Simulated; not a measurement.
# La2Cu2B2, PBE: a self-consistent calculation at fixed positions

Program: an electronic-structure code (development build), plane waves with its own PAW datasets. The cell is a known structure type with other elements put in, then strained and with its atoms displaced. It was generated, and needn't be a real material.

## Input

Lengths are in Å, energies in eV and positions fractional. Keys for the starting density, mixing and convergence are left out.

```yaml
crystal:
  lattice:
    - [3.960623, -0.009837, 0.004252]
    - [-1.98883, 3.518864, -0.035435]
    - [0.00813, -0.073533, 7.583598]
  atoms:
    - { symbol: La, position: [0.996625, 0.974442, 0.986331] }
    - { symbol: La, position: [0.986701, 0.99558, 0.502226] }
    - { symbol: Cu, position: [0.335984, 0.662244, 0.290172] }
    - { symbol: Cu, position: [0.578357, 0.320419, 0.733814] }
    - { symbol: B, position: [0.370837, 0.718207, 0.746949] }
    - { symbol: B, position: [0.76058, 0.364119, 0.265593] }
kpoints:
  mp_grid: { grid: [5, 5, 3], shift: [0.5, 0.0, 0.5] }
magnetization:
  spin_polarized: false
scf:
  occupations: { method: gaussian, width: 0.2519 }
  lower_state_search: "off"
hamiltonian:
  pseudopotentials: { kind: paw }
  xc: pbe
basis:
  ecutwfc: 420
```

## Result

- Free energy: -26061.3649 eV per cell, -4343.5608 eV per atom (its zero depends on the PAW datasets)
- Energy extrapolated to zero smearing: -26061.2723 eV per cell
- Valence electrons: 66
- k-points at the start of the run: 38
- Spin: not polarised

Electrons near each atom are the smooth valence density's integral over a sphere (radii in Å: La 1.40, Cu 1.40, B 1.15). The spheres may overlap, only waves up to 11 Å⁻¹ are summed, and the values aren't ionic charges.

| Atom | Electrons |
|---|---|
| La 1 | 8.23 |
| La 2 | 8.37 |
| Cu 3 | 18.78 |
| Cu 4 | 18.84 |
| B 5 | 2.60 |
| B 6 | 2.55 |

Long-wave Fourier components of the smooth valence density, as its integral over the cell times exp(-iG·r), in electrons:

| h k l | d, Å | Re | Im |
|---|---|---|---|
| 0 0 1 | 7.582 | -6.76 | 1.41 |
| 0 0 2 | 3.791 | -22.2 | 5.64 |
| 0 1 0 | 3.513 | -6.09 | 0.60 |
| 1 -1 0 | 3.458 | -0.28 | -1.74 |
| 1 0 0 | 3.443 | -12.6 | -4.96 |
| 0 1 -1 | 3.211 | -20.4 | -3.52 |
| 0 1 1 | 3.165 | 25.6 | 1.21 |
| 1 -1 1 | 3.159 | 27.3 | 4.11 |
| 1 0 -1 | 3.144 | 19.9 | 8.45 |
| 1 -1 -1 | 3.133 | -23.6 | -9.20 |
| 1 0 1 | 3.126 | -13.5 | -4.28 |
| 0 1 -2 | 2.602 | 26.7 | 4.15 |
| 1 -1 2 | 2.569 | 5.00 | -0.37 |
| 1 0 -2 | 2.558 | 17.4 | 4.39 |

This state isn't known to be the ground state.
